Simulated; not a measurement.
# Pt8In4Sr8, r2SCAN: a self-consistent calculation at fixed positions

Program: an electronic-structure code (development build), plane waves with its own PAW datasets. The cell is disordered. It was generated, and needn't be a real material.

## Input

Lengths are in Å, energies in eV and positions fractional. Keys for the starting density, mixing and convergence are left out.

```yaml
crystal:
  lattice:
    - [9.449544, 0.500008, -0.970439]
    - [1.149719, 7.306361, -0.167178]
    - [0.847713, 1.045619, 7.288331]
  atoms:
    - { symbol: Pt, position: [0.823219, 0.138281, 0.766109] }
    - { symbol: Pt, position: [0.891501, 0.867879, 0.044419] }
    - { symbol: Pt, position: [0.587897, 0.290548, 0.923608] }
    - { symbol: Pt, position: [0.327218, 0.227904, 0.934435] }
    - { symbol: Pt, position: [0.963009, 0.403838, 0.72701] }
    - { symbol: Pt, position: [0.106433, 0.066948, 0.931957] }
    - { symbol: Pt, position: [0.310553, 0.290504, 0.271888] }
    - { symbol: Pt, position: [0.206048, 0.484091, 0.539247] }
    - { symbol: In, position: [0.788746, 0.157317, 0.180877] }
    - { symbol: In, position: [0.246782, 0.86687, 0.242422] }
    - { symbol: In, position: [0.896356, 0.404234, 0.32175] }
    - { symbol: In, position: [0.091782, 0.606329, 0.210906] }
    - { symbol: Sr, position: [0.359685, 0.719294, 0.726709] }
    - { symbol: Sr, position: [0.516781, 0.081184, 0.634304] }
    - { symbol: Sr, position: [0.132574, 0.118877, 0.524127] }
    - { symbol: Sr, position: [0.006353, 0.777535, 0.700863] }
    - { symbol: Sr, position: [0.723732, 0.694726, 0.522606] }
    - { symbol: Sr, position: [0.537412, 0.966991, 0.187653] }
    - { symbol: Sr, position: [0.705417, 0.621935, 0.964381] }
    - { symbol: Sr, position: [0.5609, 0.433343, 0.327433] }
kpoints:
  mp_grid: { grid: [2, 3, 3], shift: [0.0, 0.0, 0.0] }
magnetization:
  spin_polarized: false
scf:
  occupations: { method: fermi_dirac, width: 0.1374 }
  lower_state_search: "off"
hamiltonian:
  pseudopotentials: { kind: paw }
  xc: r2scan
basis:
  ecutwfc: 500
```

## Result

- Free energy: -151182.8792 eV per cell, -7559.1440 eV per atom (its zero depends on the PAW datasets)
- Energy extrapolated to zero smearing: -151182.4923 eV per cell
- Valence electrons: 276
- k-points at the start of the run: 10
- Spin: not polarised

Electrons near each atom are the smooth valence density's integral over a sphere (radii in Å: Pt 1.40, In 1.40, Sr 1.40). The spheres may overlap, only waves up to 11 Å⁻¹ are summed, and the values aren't ionic charges.

| Atom | Electrons |
|---|---|
| Pt 1 | 17.02 |
| Pt 2 | 17.16 |
| Pt 3 | 17.10 |
| Pt 4 | 16.98 |
| Pt 5 | 17.02 |
| Pt 6 | 16.95 |
| Pt 7 | 17.10 |
| Pt 8 | 17.04 |
| In 9 | 11.75 |
| In 10 | 11.52 |
| In 11 | 11.69 |
| In 12 | 11.65 |
| Sr 13 | 8.07 |
| Sr 14 | 8.15 |
| Sr 15 | 8.26 |
| Sr 16 | 8.25 |
| Sr 17 | 8.20 |
| Sr 18 | 8.23 |
| Sr 19 | 8.18 |
| Sr 20 | 8.19 |

Long-wave Fourier components of the smooth valence density, as its integral over the cell times exp(-iG·r), in electrons:

| h k l | d, Å | Re | Im |
|---|---|---|---|
| 1 0 0 | 9.303 | 29.0 | -8.69 |
| 0 0 1 | 7.344 | 26.3 | 4.63 |
| 0 1 0 | 7.171 | 1.20 | -48.1 |
| 1 1 0 | 6.353 | -5.82 | 21.2 |
| 1 0 -1 | 5.786 | 9.97 | 5.20 |
| 1 0 1 | 5.743 | -15.9 | 29.8 |
| 0 1 1 | 5.511 | 48.9 | -6.90 |
| 1 -1 0 | 5.183 | 2.62 | -10.2 |
| 1 1 1 | 5.098 | 27.9 | 19.8 |
| 0 1 -1 | 4.819 | 24.9 | -18.6 |
| 2 0 0 | 4.651 | -16.1 | 8.85 |
| 1 1 -1 | 4.556 | 8.27 | 2.71 |
| 1 -1 -1 | 4.451 | 38.1 | -30.2 |
| 2 1 0 | 4.335 | 9.78 | 13.2 |

This state isn't known to be the ground state.
